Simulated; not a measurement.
# Ba2Pd4O8, RPBE: a self-consistent calculation at fixed positions

Program: an electronic-structure code (development build), plane waves with its own PAW datasets. The cell is a known structure type with other elements put in, then strained and with its atoms displaced. It was generated, and needn't be a real material.

## Input

Lengths are in Å, energies in eV and positions fractional. Keys for the starting density, mixing and convergence are left out.

```yaml
crystal:
  lattice:
    - [0.025229, 6.138947, 0.009766]
    - [6.322298, 0.025229, -0.028715]
    - [3.196654, 3.074303, -4.989133]
  atoms:
    - { symbol: Ba, position: [0.359258, 0.140509, 0.773872] }
    - { symbol: Ba, position: [0.645914, 0.857664, 0.247651] }
    - { symbol: Pd, position: [0.48465, 0.497502, 0.988785] }
    - { symbol: Pd, position: [0.9896, 0.516722, 0.505104] }
    - { symbol: Pd, position: [0.007783, 0.518337, 0.981828] }
    - { symbol: Pd, position: [0.016359, 0.984868, 0.517812] }
    - { symbol: O, position: [0.308795, 0.456869, 0.364668] }
    - { symbol: O, position: [0.987105, 0.307662, 0.831975] }
    - { symbol: O, position: [0.84945, 0.175605, 0.352688] }
    - { symbol: O, position: [0.694187, 0.837868, 0.837488] }
    - { symbol: O, position: [0.653208, 0.559222, 0.63539] }
    - { symbol: O, position: [0.065596, 0.705651, 0.100992] }
    - { symbol: O, position: [0.24419, 0.812033, 0.635632] }
    - { symbol: O, position: [0.330438, 0.189404, 0.146889] }
kpoints:
  mp_grid: { grid: [4, 4, 4], shift: [0.5, 0.5, 0.0] }
magnetization:
  spin_polarized: false
scf:
  occupations: { method: fermi_dirac }
  lower_state_search: "off"
hamiltonian:
  pseudopotentials: { kind: paw }
  xc: rpbe
basis:
  ecutwfc: 420
```

## Result

- Free energy: -44386.8070 eV per cell, -3170.4862 eV per atom (its zero depends on the PAW datasets)
- Energy extrapolated to zero smearing: -44386.5817 eV per cell
- Valence electrons: 140
- k-points at the start of the run: 32
- Spin: not polarised

Electrons near each atom are the smooth valence density's integral over a sphere (radii in Å: Ba 1.40, Pd 1.40, O 0.95). The spheres may overlap, only waves up to 11 Å⁻¹ are summed, and the values aren't ionic charges.

| Atom | Electrons |
|---|---|
| Ba 1 | 7.48 |
| Ba 2 | 7.49 |
| Pd 3 | 18.18 |
| Pd 4 | 17.89 |
| Pd 5 | 17.84 |
| Pd 6 | 17.96 |
| O 7 | 5.66 |
| O 8 | 5.69 |
| O 9 | 5.64 |
| O 10 | 5.68 |
| O 11 | 5.76 |
| O 12 | 5.71 |
| O 13 | 5.68 |
| O 14 | 5.83 |

Long-wave Fourier components of the smooth valence density, as its integral over the cell times exp(-iG·r), in electrons:

| h k l | d, Å | Re | Im |
|---|---|---|---|
| 0 1 1 | 5.360 | -25.8 | -3.72 |
| 0 1 0 | 5.315 | -26.4 | 5.08 |
| 1 0 0 | 5.233 | 26.4 | -5.68 |
| 1 0 1 | 5.218 | -24.1 | -1.01 |
| 0 0 1 | 4.979 | 0.16 | 6.45 |
| 1 1 1 | 4.422 | 1.16 | 6.48 |
| 1 -1 0 | 4.386 | 3.64 | -0.47 |
| 1 1 2 | 3.313 | 7.49 | 1.26 |
| 1 -1 -1 | 3.306 | -6.11 | 1.37 |
| 1 1 0 | 3.300 | -7.41 | 3.31 |
| 1 -1 1 | 3.277 | 5.79 | 0.79 |
| 0 2 1 | 3.161 | -12.7 | 1.24 |
| 2 0 1 | 3.069 | 13.5 | 3.44 |
| 0 1 2 | 2.950 | -15.6 | 1.58 |

This state isn't known to be the ground state.
